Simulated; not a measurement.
# Na2Sc2O4, a composed functional: a self-consistent calculation at fixed positions

Program: an electronic-structure code (development build), plane waves with its own PAW datasets. The cell is strained, with displaced atoms. It was generated, and needn't be a real material.

## Input

Lengths are in Å, energies in eV and positions fractional. Keys for the starting density, mixing and convergence are left out.

```yaml
crystal:
  lattice:
    - [4.666696, 2.836478, 0.124675]
    - [-1.500019, 2.740269, -0.036777]
    - [1.693848, 0.95259, 5.651905]
  atoms:
    - { symbol: Na, position: [0.992586, 0.452818, 0.490746] }
    - { symbol: Na, position: [0.47462, 0.986094, 0.488681] }
    - { symbol: Sc, position: [0.029628, 0.994809, 0.008078] }
    - { symbol: Sc, position: [0.504708, 0.539094, 0.985874] }
    - { symbol: O, position: [0.275401, 0.516384, 0.74206] }
    - { symbol: O, position: [0.722035, 0.1188, 0.757146] }
    - { symbol: O, position: [0.280738, 0.00774, 0.161151] }
    - { symbol: O, position: [0.802368, 0.536865, 0.190225] }
kpoints:
  mp_grid: { grid: [3, 4, 2], shift: [0, 0, 0] }
magnetization:
  spin_polarized: false
scf:
  occupations: { method: fermi_dirac }
hamiltonian:
  pseudopotentials: { kind: paw }
  xc:
    exchange: hjs_pbesol
    correlation: pbesol
    exx: { coeff: 0.207, omega: 0.237 }
basis:
  ecutwfc: 420
```

## Result

The hybrid ran on the mesh above. Its free energy and density were then corrected to a 4×6×3 mesh, by adding the change that a PBEsol run showed between the two meshes.

- Free energy: -9453.0058 eV per cell, -1181.6257 eV per atom (its zero depends on the PAW datasets)
- Valence electrons: 64
- k-points at the start of the run: 14
- Spin: not polarised

Electrons near each atom are the smooth valence density's integral over a sphere (radii in Å: Na 1.40, Sc 1.40, O 0.95). The spheres may overlap, only waves up to 11 Å⁻¹ are summed, and the values aren't ionic charges.

| Atom | Electrons |
|---|---|
| Na 1 | 8.54 |
| Na 2 | 8.56 |
| Sc 3 | 10.19 |
| Sc 4 | 10.26 |
| O 5 | 5.68 |
| O 6 | 5.71 |
| O 7 | 5.85 |
| O 8 | 5.73 |

Long-wave Fourier components of the smooth valence density, as the integral over the cell of the density times exp(-iG·r), in electrons:

| h k l | d, Å | Re | Im |
|---|---|---|---|
| 0 0 1 | 5.605 | 6.91 | 0.74 |
| 1 0 0 | 5.118 | -1.20 | -2.37 |
| 1 0 1 | 4.672 | 0.05 | -4.58 |
| 1 0 -1 | 3.258 | -0.20 | 2.47 |
| 0 1 0 | 3.120 | -0.65 | -1.47 |
| 1 0 2 | 2.922 | -1.13 | -4.95 |
| 0 0 2 | 2.802 | 10.8 | -4.89 |
| 0 1 -1 | 2.755 | -2.03 | 4.82 |
| 1 1 0 | 2.726 | -0.89 | -6.26 |
| 2 0 1 | 2.710 | -0.66 | -5.46 |
| 0 1 1 | 2.698 | 4.06 | 1.21 |
| 1 1 1 | 2.626 | 7.27 | 5.03 |
| 1 -1 0 | 2.606 | -5.69 | -0.54 |
| 1 -1 1 | 2.564 | 8.47 | -5.99 |

This state isn't known to be the ground state.
